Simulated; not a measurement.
# S7CuFeCr4, r2SCAN: a self-consistent calculation at fixed positions

Program: an electronic-structure code (development build), plane waves with its own PAW datasets. The cell is a crystal's, with a point defect. It was generated, and needn't be a real material.

## Input

Lengths are in Å, energies in eV and positions fractional. Keys for the starting density, mixing and convergence are left out.

```yaml
crystal:
  lattice:
    - [-0.344094, 4.859056, 4.975113]
    - [4.802198, -0.22904, 4.86006]
    - [4.921825, 4.86363, -0.348668]
  atoms:
    - { symbol: S, position: [0.603714, 0.648102, 0.599325] }
    - { symbol: S, position: [0.190038, 0.61333, 0.599236] }
    - { symbol: S, position: [0.639897, 0.630873, 0.135729] }
    - { symbol: S, position: [0.674205, 0.168419, 0.529057] }
    - { symbol: S, position: [0.128374, 0.152338, 0.122281] }
    - { symbol: S, position: [0.589643, 0.080694, 0.147965] }
    - { symbol: S, position: [0.130633, 0.614171, 0.128286] }
    - { symbol: Cu, position: [0.735594, 0.78048, 0.77069] }
    - { symbol: Fe, position: [0.987805, 0.0185, 0.006277] }
    - { symbol: Cr, position: [0.368981, 0.396233, 0.359767] }
    - { symbol: Cr, position: [0.897427, 0.377639, 0.386317] }
    - { symbol: Cr, position: [0.350704, 0.391874, 0.896326] }
    - { symbol: Cr, position: [0.366414, 0.870348, 0.395782] }
kpoints:
  mp_grid: { grid: [3, 3, 3], shift: [0.0, 0.0, 0.0] }
magnetization:
  spin_polarized: false
scf:
  occupations: { method: fermi_dirac }
  lower_state_search: "off"
hamiltonian:
  pseudopotentials: { kind: paw }
  xc: r2scan
basis:
  ecutwfc: 500
```

## Result

- Free energy: -30986.0352 eV per cell, -2383.5412 eV per atom (its zero depends on the PAW datasets)
- Energy extrapolated to zero smearing: -30985.6861 eV per cell
- Valence electrons: 133
- k-points at the start of the run: 14
- Spin: not polarised

Electrons near each atom are the smooth valence density's integral over a sphere (radii in Å: S 1.32, Cu 1.40, Fe 1.40, Cr 1.40). The spheres may overlap, only waves up to 11 Å⁻¹ are summed, and the values aren't ionic charges.

| Atom | Electrons |
|---|---|
| S 1 | 5.43 |
| S 2 | 5.52 |
| S 3 | 5.33 |
| S 4 | 5.39 |
| S 5 | 5.51 |
| S 6 | 5.38 |
| S 7 | 5.49 |
| Cu 8 | 18.48 |
| Fe 9 | 15.48 |
| Cr 10 | 13.24 |
| Cr 11 | 13.29 |
| Cr 12 | 13.31 |
| Cr 13 | 13.60 |

Long-wave Fourier components of the smooth valence density, as its integral over the cell times exp(-iG·r), in electrons:

| h k l | d, Å | Re | Im |
|---|---|---|---|
| 0 0 1 | 5.982 | -0.19 | -8.88 |
| 1 0 0 | 5.978 | -6.19 | -0.16 |
| 0 1 0 | 5.805 | -6.25 | 4.01 |
| 1 1 1 | 5.458 | -10.4 | 1.91 |
| 1 1 0 | 5.071 | -3.17 | 4.40 |
| 0 1 1 | 5.014 | -5.16 | -1.04 |
| 1 0 1 | 4.968 | -2.27 | -3.08 |
| 1 0 -1 | 3.744 | 31.2 | 1.67 |
| 0 1 -1 | 3.640 | 32.1 | -3.98 |
| 1 -1 0 | 3.617 | 23.6 | 15.8 |
| 2 1 1 | 3.464 | 25.9 | -0.45 |
| 1 1 2 | 3.447 | 29.0 | -7.65 |
| 1 2 1 | 3.410 | 21.9 | -9.06 |
| 1 1 -1 | 3.161 | 17.9 | 26.5 |

This state isn't known to be the ground state.
